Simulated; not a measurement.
# Cr2F8Lu2, PBE: a self-consistent calculation at fixed positions

Program: an electronic-structure code (development build), plane waves with its own PAW datasets. The cell is a known structure type with other elements put in, then strained and with its atoms displaced. It was generated, and needn't be a real material.

## Input

Lengths are in Å, energies in eV and positions fractional. Keys for the starting density, mixing and convergence are left out.

```yaml
crystal:
  lattice:
    - [-0.055975, 5.50531, -0.067673]
    - [5.469218, -0.055975, 0.037737]
    - [2.670301, 2.7898, -5.131225]
  atoms:
    - { symbol: Cr, position: [0.509224, 0.99346, 0.993435] }
    - { symbol: Cr, position: [0.001413, 0.488392, 0.001441] }
    - { symbol: F, position: [0.800568, 0.295001, 0.754639] }
    - { symbol: F, position: [0.289857, 0.442565, 0.749357] }
    - { symbol: F, position: [0.438216, 0.939264, 0.769821] }
    - { symbol: F, position: [0.951293, 0.80895, 0.743443] }
    - { symbol: F, position: [0.679074, 0.557585, 0.259019] }
    - { symbol: F, position: [0.186226, 0.689848, 0.254656] }
    - { symbol: F, position: [0.035147, 0.170973, 0.262353] }
    - { symbol: F, position: [0.557972, 0.063881, 0.242073] }
    - { symbol: Lu, position: [0.249071, 0.240122, 0.4877] }
    - { symbol: Lu, position: [0.74666, 0.739713, 0.508986] }
kpoints:
  mp_grid: { grid: [4, 4, 4], shift: [0.5, 0.0, 0.5] }
magnetization:
  spin_polarized: false
scf:
  occupations: { method: fermi_dirac }
  lower_state_search: "off"
hamiltonian:
  pseudopotentials: { kind: paw }
  xc: pbe
basis:
  ecutwfc: 420
```

## Result

- Free energy: -42691.9844 eV per cell, -3557.6654 eV per atom (its zero depends on the PAW datasets)
- Energy extrapolated to zero smearing: -42691.5893 eV per cell
- Valence electrons: 134
- k-points at the start of the run: 32
- Spin: not polarised

Electrons near each atom are the smooth valence density's integral over a sphere (radii in Å: Cr 1.40, F 0.96, Lu 1.40). The spheres may overlap, only waves up to 11 Å⁻¹ are summed, and the values aren't ionic charges.

| Atom | Electrons |
|---|---|
| Cr 1 | 14.50 |
| Cr 2 | 13.94 |
| F 3 | 6.77 |
| F 4 | 6.77 |
| F 5 | 6.78 |
| F 6 | 6.74 |
| F 7 | 6.74 |
| F 8 | 6.74 |
| F 9 | 6.75 |
| F 10 | 6.75 |
| Lu 11 | 22.71 |
| Lu 12 | 22.71 |

Long-wave Fourier components of the smooth valence density, as its integral over the cell times exp(-iG·r), in electrons:

| h k l | d, Å | Re | Im |
|---|---|---|---|
| 0 0 1 | 5.115 | -18.3 | -0.09 |
| 1 0 1 | 4.897 | -2.80 | 0.45 |
| 0 1 0 | 4.850 | 1.00 | -0.34 |
| 1 0 0 | 4.797 | 0.28 | 0.69 |
| 0 1 1 | 4.795 | -1.52 | -0.24 |
| 1 -1 0 | 3.918 | 8.75 | 0.43 |
| 1 1 1 | 3.840 | 8.19 | 0.81 |
| 1 -1 1 | 3.153 | -56.5 | 1.94 |
| 1 1 2 | 3.083 | -52.6 | -5.35 |
| 1 -1 -1 | 3.070 | -54.8 | 5.11 |
| 1 1 0 | 3.060 | -51.3 | -2.15 |
| 1 0 2 | 2.931 | 4.03 | -0.88 |
| 0 1 -1 | 2.911 | 3.05 | -0.62 |
| 0 1 2 | 2.876 | 3.81 | 1.25 |

This state isn't known to be the ground state.
